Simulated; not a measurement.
# Yb, a composed functional: a self-consistent calculation at fixed positions

Program: an electronic-structure code (development build), plane waves with its own PAW datasets. The cell is a known structure type with other elements put in, then strained and with its atoms displaced. It was generated, and needn't be a real material.

## Input

Lengths are in Å, energies in eV and positions fractional. Keys for the starting density, mixing and convergence are left out.

```yaml
crystal:
  lattice:
    - [-0.003974, 2.678586, 2.77099]
    - [2.784769, -0.035844, 2.802859]
    - [2.772961, 2.698648, -0.024037]
  atoms:
    - { symbol: Yb, position: [0.9666, 0.921162, 0.036566] }
kpoints:
  mp_grid: { grid: [6, 6, 6], shift: [0.5, 0.5, 0.0] }
magnetization:
  spin_polarized: false
scf:
  occupations: { method: fermi_dirac }
  lower_state_search: "off"
hamiltonian:
  pseudopotentials: { kind: paw }
  xc: { exchange: slater, correlation: lda }
basis:
  ecutwfc: 420
```

## Result

- Free energy: -13560.4899 eV per cell, -13560.4899 eV per atom (its zero depends on the PAW datasets)
- Energy extrapolated to zero smearing: -13560.4473 eV per cell
- Valence electrons: 24
- k-points at the start of the run: 108
- Spin: not polarised

Electrons near each atom are the smooth valence density's integral over a sphere (radii in Å: Yb 1.40). The spheres may overlap, only waves up to 11 Å⁻¹ are summed, and the values aren't ionic charges.

| Atom | Electrons |
|---|---|
| Yb 1 | 21.96 |

Long-wave Fourier components of the smooth valence density, as its integral over the cell times exp(-iG·r), in electrons:

| h k l | d, Å | Re | Im |
|---|---|---|---|
| 0 1 0 | 3.219 | 15.0 | 8.11 |
| 0 0 1 | 3.201 | 16.6 | -3.87 |
| 1 0 0 | 3.170 | 16.5 | 3.52 |
| 1 1 1 | 3.163 | 15.0 | 7.74 |
| 1 1 0 | 2.799 | 12.0 | 10.2 |
| 0 1 1 | 2.781 | 15.2 | 4.13 |
| 1 0 1 | 2.706 | 15.5 | -0.31 |
| 1 2 1 | 1.975 | 6.69 | 9.77 |
| 1 0 -1 | 1.970 | 10.7 | 5.03 |
| 0 1 -1 | 1.965 | 8.81 | 7.81 |
| 1 -1 0 | 1.945 | 11.2 | -3.28 |
| 1 1 2 | 1.934 | 11.2 | 2.81 |
| 2 1 1 | 1.926 | 8.91 | 7.28 |
| 1 2 0 | 1.693 | 3.52 | 9.08 |

This state isn't known to be the ground state.
